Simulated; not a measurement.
# PbCs2Cl6, a composed functional: a self-consistent calculation at fixed positions

Program: an electronic-structure code (development build), plane waves with its own PAW datasets. The cell matches entry 1541553 of the Crystallography Open Database, at 1.004 times its volume per atom.

## Input

Lengths are in Å, energies in eV and positions fractional. Keys for the starting density, mixing and convergence are left out.

```yaml
crystal:
  lattice:
    - [0.0, 5.22406751, 5.22406751]
    - [5.22406751, 0.0, 5.22406751]
    - [5.22406751, 5.22406751, 0.0]
  atoms:
    - { symbol: Pb, position: [0.0, 0.0, 0.0] }
    - { symbol: Cs, position: [0.25, 0.25, 0.25] }
    - { symbol: Cs, position: [0.75, 0.75, 0.75] }
    - { symbol: Cl, position: [0.76, 0.24, 0.24] }
    - { symbol: Cl, position: [0.24, 0.76, 0.24] }
    - { symbol: Cl, position: [0.24, 0.76, 0.76] }
    - { symbol: Cl, position: [0.76, 0.24, 0.76] }
    - { symbol: Cl, position: [0.24, 0.24, 0.76] }
    - { symbol: Cl, position: [0.76, 0.76, 0.24] }
kpoints:
  mp_grid: { grid: [3, 3, 3], shift: [0.0, 0.0, 0.0] }
magnetization:
  spin_polarized: false
scf:
  occupations: { method: fermi_dirac }
  lower_state_search: "off"
hamiltonian:
  pseudopotentials: { kind: paw }
  xc: { exchange: rpbe, correlation: lda }
basis:
  ecutwfc: 420
```

## Result

- Free energy: -30126.8364 eV per cell, -3347.4263 eV per atom (its zero depends on the PAW datasets)
- Energy extrapolated to zero smearing: -30126.8363 eV per cell
- Valence electrons: 74
- k-points at the start of the run: 4
- Spin: not polarised

Electrons near each atom are the smooth valence density's integral over a sphere (radii in Å: Pb 1.40, Cs 1.40, Cl 1.28). The spheres may overlap, only waves up to 11 Å⁻¹ are summed, and the values aren't ionic charges.

| Atom | Electrons |
|---|---|
| Pb 1 | 12.03 |
| Cs 2 | 6.71 |
| Cs 3 | 6.71 |
| Cl 4 | 6.25 |
| Cl 5 | 6.25 |
| Cl 6 | 6.25 |
| Cl 7 | 6.25 |
| Cl 8 | 6.25 |
| Cl 9 | 6.25 |

Long-wave Fourier components of the smooth valence density, as its integral over the cell times exp(-iG·r), in electrons:

| h k l | d, Å | Re | Im |
|---|---|---|---|
| 0 0 1 | 6.032 | 13.7 | 0.00 |
| 0 1 0 | 6.032 | 13.7 | 0.00 |
| 1 0 0 | 6.032 | 13.7 | 0.00 |
| 1 1 1 | 6.032 | 13.7 | 0.00 |
| 0 1 1 | 5.224 | 10.2 | 0.00 |
| 1 0 1 | 5.224 | 10.2 | 0.00 |
| 1 1 0 | 5.224 | 10.2 | 0.00 |
| 0 1 -1 | 3.694 | 8.38 | 0.00 |
| 1 0 -1 | 3.694 | 8.38 | 0.00 |
| 1 1 2 | 3.694 | 8.38 | 0.00 |
| 1 -1 0 | 3.694 | 8.38 | 0.00 |
| 1 2 1 | 3.694 | 8.38 | 0.00 |
| 2 1 1 | 3.694 | 8.38 | 0.00 |
| 0 1 2 | 3.150 | 7.28 | 0.00 |

This state isn't known to be the ground state.
